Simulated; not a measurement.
# Hf4Co4, a composed functional: a self-consistent calculation at fixed positions

Program: an electronic-structure code (development build), plane waves with its own PAW datasets. The cell is strained, with displaced atoms. It was generated, and needn't be a real material.

## Input

Lengths are in Å, energies in eV and positions fractional. Keys for the starting density, mixing and convergence are left out.

```yaml
crystal:
  lattice:
    - [6.344278, -0.005843, -0.031749]
    - [-0.005843, 6.344969, -0.007233]
    - [-0.015875, -0.003616, 3.142321]
  atoms:
    - { symbol: Hf, position: [0.261838, 0.271327, 0.45471] }
    - { symbol: Hf, position: [0.253314, 0.757291, 0.536206] }
    - { symbol: Hf, position: [0.714111, 0.255924, 0.478442] }
    - { symbol: Hf, position: [0.736991, 0.764484, 0.420828] }
    - { symbol: Co, position: [0.008702, 0.981141, 0.024038] }
    - { symbol: Co, position: [0.991442, 0.495308, 0.985748] }
    - { symbol: Co, position: [0.502431, 0.026564, 0.968233] }
    - { symbol: Co, position: [0.512732, 0.505451, 0.039092] }
kpoints:
  mp_grid: { grid: [2, 2, 4], shift: [0, 0, 0] }
magnetization:
  spin_polarized: false
scf:
  occupations: { method: fermi_dirac }
hamiltonian:
  pseudopotentials: { kind: paw }
  xc: { exchange: pbe, correlation: pbe, exx: { coeff: 0.107 } }
basis:
  ecutwfc: 420
```

## Result

The hybrid ran on the mesh above. Its free energy and density were then corrected to a 3×3×6 mesh, by adding the change that a PBE run showed between the two meshes.

- Free energy: -83383.7983 eV per cell, -10422.9748 eV per atom (its zero depends on the PAW datasets)
- Valence electrons: 172
- k-points at the start of the run: 12
- Spin: not polarised

Electrons near each atom are the smooth valence density's integral over a sphere (radii in Å: Hf 1.40, Co 1.39). The spheres may overlap, only waves up to 11 Å⁻¹ are summed, and the values aren't ionic charges.

| Atom | Electrons |
|---|---|
| Hf 1 | 24.12 |
| Hf 2 | 24.05 |
| Hf 3 | 24.21 |
| Hf 4 | 24.12 |
| Co 5 | 16.81 |
| Co 6 | 16.77 |
| Co 7 | 17.10 |
| Co 8 | 17.16 |

Long-wave Fourier components of the smooth valence density, as its integral over the cell times exp(-iG·r), in electrons:

| h k l | d, Å | Re | Im |
|---|---|---|---|
| 0 1 0 | 6.345 | -1.12 | -0.59 |
| 1 0 0 | 6.344 | -9.40 | 0.91 |
| 1 -1 0 | 4.490 | 0.33 | -6.99 |
| 1 1 0 | 4.482 | 0.22 | 7.91 |
| 0 2 0 | 3.172 | -20.0 | 9.71 |
| 2 0 0 | 3.172 | -17.9 | -9.94 |
| 0 0 1 | 3.142 | -17.0 | -13.4 |
| 1 -2 0 | 2.840 | 4.95 | -6.42 |
| 2 -1 0 | 2.839 | 3.03 | 0.89 |
| 1 2 0 | 2.835 | 8.87 | 8.86 |
| 2 1 0 | 2.835 | -2.20 | -3.57 |
| 1 0 -1 | 2.827 | -2.41 | 1.35 |
| 0 1 -1 | 2.818 | 2.42 | -1.59 |
| 0 1 1 | 2.813 | -1.47 | 3.70 |

This state isn't known to be the ground state.
